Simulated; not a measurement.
# Ni2Sn2, LDA with spin-orbit coupling: a self-consistent calculation at fixed positions

Program: an electronic-structure code (development build), plane waves with its own PAW datasets. The cell matches entry 9008905 of the Crystallography Open Database, at 0.982 times its volume per atom.

## Input

Lengths are in Å, energies in eV and positions fractional. Keys for the starting density, mixing and convergence are left out.

```yaml
crystal:
  lattice:
    - [4.02364036, 0.0, 0.0]
    - [-2.01182018, 3.48457394, 0.0]
    - [0.0, 0.0, 5.09217133]
  atoms:
    - { symbol: Ni, position: [0.0, 0.0, 0.0], spin: 2, spin_axis: [0.0, 0.0, 1.0] }
    - { symbol: Ni, position: [0.0, 0.0, 0.5], spin: 2, spin_axis: [0.0, 0.0, 1.0] }
    - { symbol: Sn, position: [0.33333, 0.66667, 0.25] }
    - { symbol: Sn, position: [0.66666, 0.33333, 0.75] }
kpoints:
  mp_grid: { grid: [5, 5, 4], shift: [0.0, 0.0, 0.0] }
magnetization:
  noncollinear: true
  spin_orbit: true
scf:
  occupations: { method: fermi_dirac }
hamiltonian:
  pseudopotentials: { kind: paw_fr }
  xc: lda
basis:
  ecutwfc: 420
```

## Result

- Free energy: -23311.6187 eV per cell, -5827.9047 eV per atom (its zero depends on the PAW datasets)
- Energy extrapolated to zero smearing: -23311.5854 eV per cell
- Valence electrons: 64
- k-points at the start of the run: 15
- Spin: spinor wavefunctions, with every site's spin moment under 0.01 μB

Electrons near each atom are the smooth valence density's integral over a sphere (radii in Å: Ni 1.38, Sn 1.40). The spheres may overlap, only waves up to 11 Å⁻¹ are summed, and the values aren't ionic charges.

| Atom | Electrons |
|---|---|
| Ni 1 | 17.79 |
| Ni 2 | 17.79 |
| Sn 3 | 12.37 |
| Sn 4 | 12.37 |

Long-wave Fourier components of the smooth valence density, as the integral over the cell of the density times exp(-iG·r), in electrons:

| h k l | d, Å | Re | Im |
|---|---|---|---|
| 0 1 0 | 3.485 | 20.0 | 0.00 |
| 1 0 0 | 3.485 | 20.0 | 0.00 |
| 1 -1 0 | 3.485 | 20.0 | 0.00 |
| 0 1 1 | 2.876 | 13.5 | 0.00 |
| 0 1 -1 | 2.876 | -13.5 | 0.00 |
| 1 0 1 | 2.876 | -13.5 | 0.00 |
| 1 0 -1 | 2.876 | 13.5 | 0.00 |
| 1 -1 1 | 2.876 | 13.5 | 0.00 |
| 1 -1 -1 | 2.876 | -13.5 | 0.00 |
| 0 0 2 | 2.546 | 10.9 | 0.00 |
| 0 1 2 | 2.056 | 26.8 | 0.00 |
| 0 1 -2 | 2.056 | 26.8 | 0.00 |
| 1 0 2 | 2.056 | 26.8 | 0.00 |
| 1 0 -2 | 2.056 | 26.8 | 0.00 |

This state isn't known to be the ground state.
